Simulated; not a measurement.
# Ir4Lu2Tl4, a composed functional: a self-consistent calculation at fixed positions

Program: an electronic-structure code (development build), plane waves with its own PAW datasets. The cell is a known structure type with other elements put in, then strained and with its atoms displaced. It was generated, and needn't be a real material.

## Input

Lengths are in Å, energies in eV and positions fractional. Keys for the starting density, mixing and convergence are left out.

```yaml
crystal:
  lattice:
    - [4.455819, 0.155828, 0.025336]
    - [0.155828, 4.452494, -0.02652]
    - [0.056563, -0.059206, 10.285256]
  atoms:
    - { symbol: Ir, position: [0.976846, 0.541076, 0.640152] }
    - { symbol: Ir, position: [0.495494, 0.989295, 0.355134] }
    - { symbol: Lu, position: [0.004971, 0.466897, 0.2359] }
    - { symbol: Lu, position: [0.496383, 0.0282, 0.764373] }
    - { symbol: Tl, position: [0.971879, 0.011499, 0.504124] }
    - { symbol: Tl, position: [0.493014, 0.487579, 0.508349] }
    - { symbol: Ir, position: [0.032067, 0.015946, 0.018351] }
    - { symbol: Ir, position: [0.517754, 0.480093, 0.004108] }
    - { symbol: Tl, position: [0.051925, 0.507863, 0.871519] }
    - { symbol: Tl, position: [0.490032, 0.987573, 0.100927] }
kpoints:
  mp_grid: { grid: [3, 3, 1], shift: [0, 0, 0] }
magnetization:
  spin_polarized: false
scf:
  occupations: { method: fermi_dirac }
hamiltonian:
  pseudopotentials: { kind: paw }
  xc:
    exchange: hjs_pbesol
    correlation: pbesol
    exx: { coeff: 0.2, omega: 0.172 }
basis:
  ecutwfc: 420
```

## Result

The hybrid ran on the mesh above. Its free energy and density were then corrected to a 4×4×2 mesh, by adding the change that a PBEsol run showed between the two meshes.

- Free energy: -121898.2556 eV per cell, -12189.8256 eV per atom (its zero depends on the PAW datasets)
- Valence electrons: 170
- k-points at the start of the run: 5
- Spin: not polarised

Electrons near each atom are the smooth valence density's integral over a sphere (radii in Å: Ir 1.40, Lu 1.40, Tl 1.40). The spheres may overlap, only waves up to 11 Å⁻¹ are summed, and the values aren't ionic charges.

| Atom | Electrons |
|---|---|
| Ir 1 | 16.30 |
| Ir 2 | 16.07 |
| Lu 3 | 22.62 |
| Lu 4 | 22.63 |
| Tl 5 | 11.63 |
| Tl 6 | 11.61 |
| Ir 7 | 16.39 |
| Ir 8 | 16.29 |
| Tl 9 | 11.86 |
| Tl 10 | 12.29 |

Long-wave Fourier components of the smooth valence density, as its integral over the cell times exp(-iG·r), in electrons:

| h k l | d, Å | Re | Im |
|---|---|---|---|
| 0 0 1 | 10.284 | 10.2 | -0.06 |
| 0 0 2 | 5.142 | 2.53 | -5.22 |
| 1 0 0 | 4.447 | -0.91 | -3.13 |
| 0 1 0 | 4.444 | 0.53 | -6.76 |
| 1 0 1 | 4.100 | -2.11 | -15.3 |
| 0 1 -1 | 4.098 | 3.52 | -9.86 |
| 1 0 -1 | 4.065 | -1.29 | 3.74 |
| 0 1 1 | 4.061 | -1.48 | 2.07 |
| 0 0 3 | 3.428 | 8.18 | -4.20 |
| 1 0 2 | 3.384 | 1.00 | -14.2 |
| 0 1 -2 | 3.383 | -0.15 | -8.45 |
| 1 0 -2 | 3.344 | -5.95 | 15.6 |
| 0 1 2 | 3.342 | 3.41 | 13.7 |
| 1 1 0 | 3.260 | -35.0 | 0.12 |

This state isn't known to be the ground state.
